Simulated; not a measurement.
# Sc2Fe2O6, LDA: a self-consistent calculation at fixed positions

Program: an electronic-structure code (development build), plane waves with its own PAW datasets. The cell is strained, with displaced atoms. It was generated, and needn't be a real material.

## Input

Lengths are in Å, energies in eV and positions fractional. Keys for the starting density, mixing and convergence are left out.

```yaml
crystal:
  lattice:
    - [2.67378, 4.822762, 0.072453]
    - [-2.546558, 4.74931, 0.126039]
    - [-0.090308, -3.088247, 4.749846]
  atoms:
    - { symbol: Sc, position: [0.192168, 0.204697, 0.605511] }
    - { symbol: Sc, position: [0.752253, 0.67145, 0.134855] }
    - { symbol: Fe, position: [0.946655, 0.96658, 0.970193] }
    - { symbol: Fe, position: [0.472352, 0.512009, 0.514385] }
    - { symbol: O, position: [0.103439, 0.429308, 0.326876] }
    - { symbol: O, position: [0.851035, 0.085978, 0.349402] }
    - { symbol: O, position: [0.439002, 0.770317, 0.337756] }
    - { symbol: O, position: [0.273707, 0.861267, 0.776854] }
    - { symbol: O, position: [0.89516, 0.604298, 0.828586] }
    - { symbol: O, position: [0.574525, 0.294495, 0.810278] }
kpoints:
  mp_grid: { grid: [4, 4, 4], shift: [0.5, 0.5, 0.5] }
magnetization:
  spin_polarized: false
scf:
  occupations: { method: cold, width: 0.1225 }
  lower_state_search: "off"
hamiltonian:
  pseudopotentials: { kind: paw }
  xc: lda
basis:
  ecutwfc: 420
```

## Result

- Free energy: -16353.1600 eV per cell, -1635.3160 eV per atom (its zero depends on the PAW datasets)
- Energy extrapolated to zero smearing: -16353.1620 eV per cell
- Valence electrons: 90
- k-points at the start of the run: 32
- Spin: not polarised

Electrons near each atom are the smooth valence density's integral over a sphere (radii in Å: Sc 1.40, Fe 1.40, O 0.95). The spheres may overlap, only waves up to 11 Å⁻¹ are summed, and the values aren't ionic charges.

| Atom | Electrons |
|---|---|
| Sc 1 | 10.04 |
| Sc 2 | 10.29 |
| Fe 3 | 15.66 |
| Fe 4 | 15.87 |
| O 5 | 5.72 |
| O 6 | 5.58 |
| O 7 | 5.56 |
| O 8 | 5.54 |
| O 9 | 5.65 |
| O 10 | 5.59 |

Long-wave Fourier components of the smooth valence density, as the integral over the cell of the density times exp(-iG·r), in electrons:

| h k l | d, Å | Re | Im |
|---|---|---|---|
| 0 0 1 | 4.812 | -4.32 | 3.93 |
| 1 1 -1 | 4.482 | -0.80 | 2.28 |
| 1 0 0 | 4.416 | 3.59 | 2.09 |
| 0 1 0 | 4.368 | -3.60 | 5.62 |
| 1 1 0 | 4.066 | 13.7 | -2.29 |
| 1 0 -1 | 3.897 | 12.7 | 19.2 |
| 0 1 -1 | 3.771 | 11.1 | 8.29 |
| 0 1 1 | 2.876 | 21.5 | 12.7 |
| 1 0 1 | 2.850 | 25.0 | 14.4 |
| 1 1 -2 | 2.824 | 24.8 | -4.58 |
| 2 1 -1 | 2.755 | 13.3 | 8.29 |
| 1 2 -1 | 2.687 | 21.2 | 7.04 |
| 1 -1 0 | 2.609 | 22.2 | 2.75 |
| 1 1 1 | 2.519 | -4.60 | 11.1 |

This state isn't known to be the ground state. Spin polarisation was switched off, and a magnetic state may lie much lower.
